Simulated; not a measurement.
# LuS, PBE: a self-consistent calculation at fixed positions

Program: an electronic-structure code (development build), plane waves with its own PAW datasets. The cell is a known structure type with other elements put in, at an estimated volume. It was generated, and needn't be a real material.

## Input

Lengths are in Å, energies in eV and positions fractional. Keys for the starting density, mixing and convergence are left out.

```yaml
crystal:
  lattice:
    - [0.0, 2.722082, 2.722082]
    - [2.722082, 0.0, 2.722082]
    - [2.722082, 2.722082, 0.0]
  atoms:
    - { symbol: Lu, position: [0.0, 0.0, 0.0] }
    - { symbol: S, position: [0.5, 0.5, 0.5] }
kpoints:
  mp_grid: { grid: [6, 6, 6], shift: [0.0, 0.0, 0.0] }
magnetization:
  spin_polarized: false
scf:
  occupations: { method: fermi_dirac }
  lower_state_search: "off"
hamiltonian:
  pseudopotentials: { kind: paw }
  xc: pbe
basis:
  ecutwfc: 420
```

## Result

- Free energy: -15638.1352 eV per cell, -7819.0676 eV per atom (its zero depends on the PAW datasets)
- Energy extrapolated to zero smearing: -15638.1269 eV per cell
- Valence electrons: 31
- k-points at the start of the run: 16
- Spin: not polarised

Electrons near each atom are the smooth valence density's integral over a sphere (radii in Å: Lu 1.40, S 1.32). The spheres may overlap, only waves up to 11 Å⁻¹ are summed, and the values aren't ionic charges.

| Atom | Electrons |
|---|---|
| Lu 1 | 22.95 |
| S 2 | 5.54 |

Long-wave Fourier components of the smooth valence density, as its integral over the cell times exp(-iG·r), in electrons:

| h k l | d, Å | Re | Im |
|---|---|---|---|
| 0 0 1 | 3.143 | 14.8 | 0.00 |
| 0 1 0 | 3.143 | 14.8 | 0.00 |
| 1 0 0 | 3.143 | 14.8 | 0.00 |
| 1 1 1 | 3.143 | 14.8 | 0.00 |
| 0 1 1 | 2.722 | 18.4 | 0.00 |
| 1 0 1 | 2.722 | 18.4 | 0.00 |
| 1 1 0 | 2.722 | 18.4 | 0.00 |
| 0 1 -1 | 1.925 | 12.7 | 0.00 |
| 1 0 -1 | 1.925 | 12.7 | 0.00 |
| 1 1 2 | 1.925 | 12.7 | 0.00 |
| 1 2 1 | 1.925 | 12.7 | 0.00 |
| 1 -1 0 | 1.925 | 12.7 | 0.00 |
| 2 1 1 | 1.925 | 12.7 | 0.00 |
| 0 1 2 | 1.641 | 9.74 | 0.00 |

This state isn't known to be the ground state.
